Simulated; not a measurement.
# B3NaK4N6, r2SCAN: a self-consistent calculation at fixed positions

Program: an electronic-structure code (development build), plane waves with its own PAW datasets. The cell is a known structure type with other elements put in, at an estimated volume. It was generated, and needn't be a real material.

## Input

Lengths are in Å, energies in eV and positions fractional. Keys for the starting density, mixing and convergence are left out.

```yaml
crystal:
  lattice:
    - [-3.954578, 3.954578, 3.954578]
    - [3.954578, -3.954578, 3.954578]
    - [3.954578, 3.954578, -3.954578]
  atoms:
    - { symbol: B, position: [0.0, 0.5, 0.5] }
    - { symbol: B, position: [0.5, 0.0, 0.5] }
    - { symbol: B, position: [0.5, 0.5, 0.0] }
    - { symbol: Na, position: [0.0, 0.0, 0.0] }
    - { symbol: K, position: [0.5, 0.5, 0.5] }
    - { symbol: K, position: [0.5, 0.0, 0.0] }
    - { symbol: K, position: [0.0, 0.0, 0.5] }
    - { symbol: K, position: [0.0, 0.5, 0.0] }
    - { symbol: "N", position: [0.0, 0.3311, 0.3311] }
    - { symbol: "N", position: [0.3311, 0.0, 0.3311] }
    - { symbol: "N", position: [0.0, 0.6689, 0.6689] }
    - { symbol: "N", position: [0.6689, 0.0, 0.6689] }
    - { symbol: "N", position: [0.3311, 0.3311, 0.0] }
    - { symbol: "N", position: [0.6689, 0.6689, 0.0] }
kpoints:
  mp_grid: { grid: [3, 3, 3], shift: [0.5, 0.5, 0.5] }
magnetization:
  spin_polarized: false
scf:
  occupations: { method: fermi_dirac }
  lower_state_search: "off"
hamiltonian:
  pseudopotentials: { kind: paw }
  xc: r2scan
basis:
  ecutwfc: 500
```

## Result

- Free energy: -10439.8682 eV per cell, -745.7049 eV per atom (its zero depends on the PAW datasets)
- Energy extrapolated to zero smearing: -10439.5625 eV per cell
- Valence electrons: 84
- k-points at the start of the run: 4
- Spin: not polarised

Electrons near each atom are the smooth valence density's integral over a sphere (radii in Å: B 1.15, Na 1.40, K 1.40, N 1.02). The spheres may overlap, only waves up to 11 Å⁻¹ are summed, and the values aren't ionic charges.

| Atom | Electrons |
|---|---|
| B 1 | 4.41 |
| B 2 | 4.41 |
| B 3 | 4.41 |
| Na 4 | 8.26 |
| K 5 | 7.86 |
| K 6 | 7.86 |
| K 7 | 7.86 |
| K 8 | 7.86 |
| N 9 | 4.92 |
| N 10 | 4.92 |
| N 11 | 4.92 |
| N 12 | 4.92 |
| N 13 | 4.92 |
| N 14 | 4.92 |

Long-wave Fourier components of the smooth valence density, as its integral over the cell times exp(-iG·r), in electrons:

| h k l | d, Å | Re | Im |
|---|---|---|---|
| 1 0 -1 | 5.593 | 6.03 | 0.00 |
| 1 -1 0 | 5.593 | 6.03 | 0.00 |
| 0 0 1 | 5.593 | 6.03 | 0.00 |
| 0 1 0 | 5.593 | 6.03 | 0.00 |
| 0 1 -1 | 5.593 | 6.03 | 0.00 |
| 1 0 0 | 5.593 | 6.03 | 0.00 |
| 1 -1 -1 | 3.955 | 0.06 | 0.00 |
| 1 1 -1 | 3.955 | 0.06 | 0.00 |
| 1 -1 1 | 3.955 | 0.06 | 0.00 |
| 1 0 -2 | 3.229 | -5.62 | 0.00 |
| 1 -2 0 | 3.229 | -5.62 | 0.00 |
| 2 -1 -1 | 3.229 | -5.62 | 0.00 |
| 0 1 1 | 3.229 | -5.62 | 0.00 |
| 0 1 -2 | 3.229 | -5.62 | 0.00 |

This state isn't known to be the ground state.
